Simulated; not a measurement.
# Th4Te4, PBE: a self-consistent calculation at fixed positions

Program: an electronic-structure code (development build), plane waves with its own PAW datasets. The cell is disordered. It was generated, and needn't be a real material.

## Input

Lengths are in Å, energies in eV and positions fractional. Keys for the starting density, mixing and convergence are left out.

```yaml
crystal:
  lattice:
    - [5.985827, 1.536095, 1.390918]
    - [-0.766675, 5.736099, 1.143061]
    - [0.809859, -1.074774, 6.555016]
  atoms:
    - { symbol: Th, position: [0.166835, 0.60229, 0.783257] }
    - { symbol: Th, position: [0.598819, 0.150315, 0.76147] }
    - { symbol: Th, position: [0.170955, 0.105017, 0.509584] }
    - { symbol: Th, position: [0.705546, 0.882435, 0.197236] }
    - { symbol: Te, position: [0.099558, 0.139337, 0.994014] }
    - { symbol: Te, position: [0.19885, 0.522436, 0.228354] }
    - { symbol: Te, position: [0.728332, 0.630922, 0.664132] }
    - { symbol: Te, position: [0.548859, 0.434624, 0.382604] }
kpoints:
  mp_grid: { grid: [3, 3, 3], shift: [0.5, 0.5, 0.5] }
magnetization:
  spin_polarized: false
scf:
  occupations: { method: fermi_dirac }
  lower_state_search: "off"
hamiltonian:
  pseudopotentials: { kind: paw }
  xc: pbe
basis:
  ecutwfc: 420
```

## Result

- Free energy: -80855.6367 eV per cell, -10106.9546 eV per atom (its zero depends on the PAW datasets)
- Energy extrapolated to zero smearing: -80855.4578 eV per cell
- Valence electrons: 112
- k-points at the start of the run: 14
- Spin: not polarised

Electrons near each atom are the smooth valence density's integral over a sphere (radii in Å: Th 1.40, Te 1.40). The spheres may overlap, only waves up to 11 Å⁻¹ are summed, and the values aren't ionic charges.

| Atom | Electrons |
|---|---|
| Th 1 | 8.70 |
| Th 2 | 8.67 |
| Th 3 | 8.64 |
| Th 4 | 8.58 |
| Te 5 | 14.28 |
| Te 6 | 14.27 |
| Te 7 | 14.29 |
| Te 8 | 14.37 |

Long-wave Fourier components of the smooth valence density, as its integral over the cell times exp(-iG·r), in electrons:

| h k l | d, Å | Re | Im |
|---|---|---|---|
| 0 0 1 | 6.401 | -5.27 | -0.70 |
| 1 0 0 | 5.986 | -0.50 | -5.14 |
| 0 1 0 | 5.825 | -15.1 | -5.36 |
| 1 0 1 | 5.191 | 6.57 | -7.72 |
| 1 1 0 | 4.547 | -3.34 | 2.41 |
| 0 1 -1 | 4.371 | 16.8 | -10.8 |
| 0 1 1 | 4.247 | 11.0 | 2.85 |
| 1 1 1 | 4.113 | 6.80 | -3.84 |
| 1 -1 0 | 3.881 | 20.8 | 2.33 |
| 1 0 -1 | 3.848 | 26.1 | -12.8 |
| 1 -1 1 | 3.675 | 8.18 | 12.3 |
| 1 1 -1 | 3.401 | -15.4 | 7.65 |
| 1 0 2 | 3.242 | 16.2 | -14.9 |
| 0 0 2 | 3.200 | -10.8 | -1.60 |

This state isn't known to be the ground state.
